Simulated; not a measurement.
# Se6Rh4, a composed functional: a self-consistent calculation at fixed positions

Program: an electronic-structure code (development build), plane waves with its own PAW datasets. The cell is a known structure type with other elements put in, then strained and with its atoms displaced. It was generated, and needn't be a real material.

## Input

Lengths are in Å, energies in eV and positions fractional. Keys for the starting density, mixing and convergence are left out.

```yaml
crystal:
  lattice:
    - [0.017445, 6.693898, -0.016575]
    - [5.767058, -3.331811, 0.045236]
    - [3.699786, 0.025237, -6.142563]
  atoms:
    - { symbol: Se, position: [0.748944, 0.346214, 0.000813] }
    - { symbol: Se, position: [0.576728, 0.318095, 0.508109] }
    - { symbol: Se, position: [0.088437, 0.994395, 0.027318] }
    - { symbol: Se, position: [0.934566, 0.010383, 0.509478] }
    - { symbol: Se, position: [0.40976, 0.637234, 0.033218] }
    - { symbol: Se, position: [0.202183, 0.629815, 0.519556] }
    - { symbol: Rh, position: [0.488456, 0.111404, 0.871282] }
    - { symbol: Rh, position: [0.645513, 0.112224, 0.356841] }
    - { symbol: Rh, position: [0.140661, 0.412634, 0.878603] }
    - { symbol: Rh, position: [0.272285, 0.407164, 0.351279] }
kpoints:
  mp_grid: { grid: [3, 4, 3], shift: [0.0, 0.0, 0.0] }
magnetization:
  spin_polarized: false
scf:
  occupations: { method: tetrahedron }
  lower_state_search: "off"
hamiltonian:
  pseudopotentials: { kind: paw }
  xc: { exchange: { slater: 0.57, rpbe: 0.43 }, correlation: pbe }
basis:
  ecutwfc: 420
```

## Result

- Free energy: -57629.1341 eV per cell, -5762.9134 eV per atom (its zero depends on the PAW datasets)
- Valence electrons: 164
- k-points at the start of the run: 19
- Spin: not polarised

Electrons near each atom are the smooth valence density's integral over a sphere (radii in Å: Se 1.40, Rh 1.40). The spheres may overlap, only waves up to 11 Å⁻¹ are summed, and the values aren't ionic charges.

| Atom | Electrons |
|---|---|
| Se 1 | 15.43 |
| Se 2 | 15.30 |
| Se 3 | 14.95 |
| Se 4 | 15.13 |
| Se 5 | 15.83 |
| Se 6 | 15.09 |
| Rh 7 | 16.47 |
| Rh 8 | 16.43 |
| Rh 9 | 16.47 |
| Rh 10 | 16.98 |

Long-wave Fourier components of the smooth valence density, as its integral over the cell times exp(-iG·r), in electrons:

| h k l | d, Å | Re | Im |
|---|---|---|---|
| 0 0 1 | 6.166 | 2.56 | -4.76 |
| 1 0 0 | 5.556 | -11.6 | -17.5 |
| 1 -1 0 | 5.546 | -15.8 | 14.8 |
| 0 1 1 | 5.463 | -2.77 | 0.99 |
| 0 1 0 | 4.967 | -6.57 | -37.1 |
| 1 0 1 | 4.892 | 3.00 | -1.40 |
| 1 -1 -1 | 4.857 | -11.8 | 2.85 |
| 1 -1 1 | 3.646 | 5.84 | -12.1 |
| 1 0 -1 | 3.637 | -4.49 | -10.4 |
| 0 1 2 | 3.556 | 28.9 | -1.85 |
| 2 -1 0 | 3.347 | 59.2 | -2.24 |
| 1 1 1 | 3.344 | -0.79 | -55.2 |
| 1 -2 -1 | 3.329 | 0.21 | -55.7 |
| 0 1 -1 | 3.159 | -2.01 | 1.68 |

This state isn't known to be the ground state.
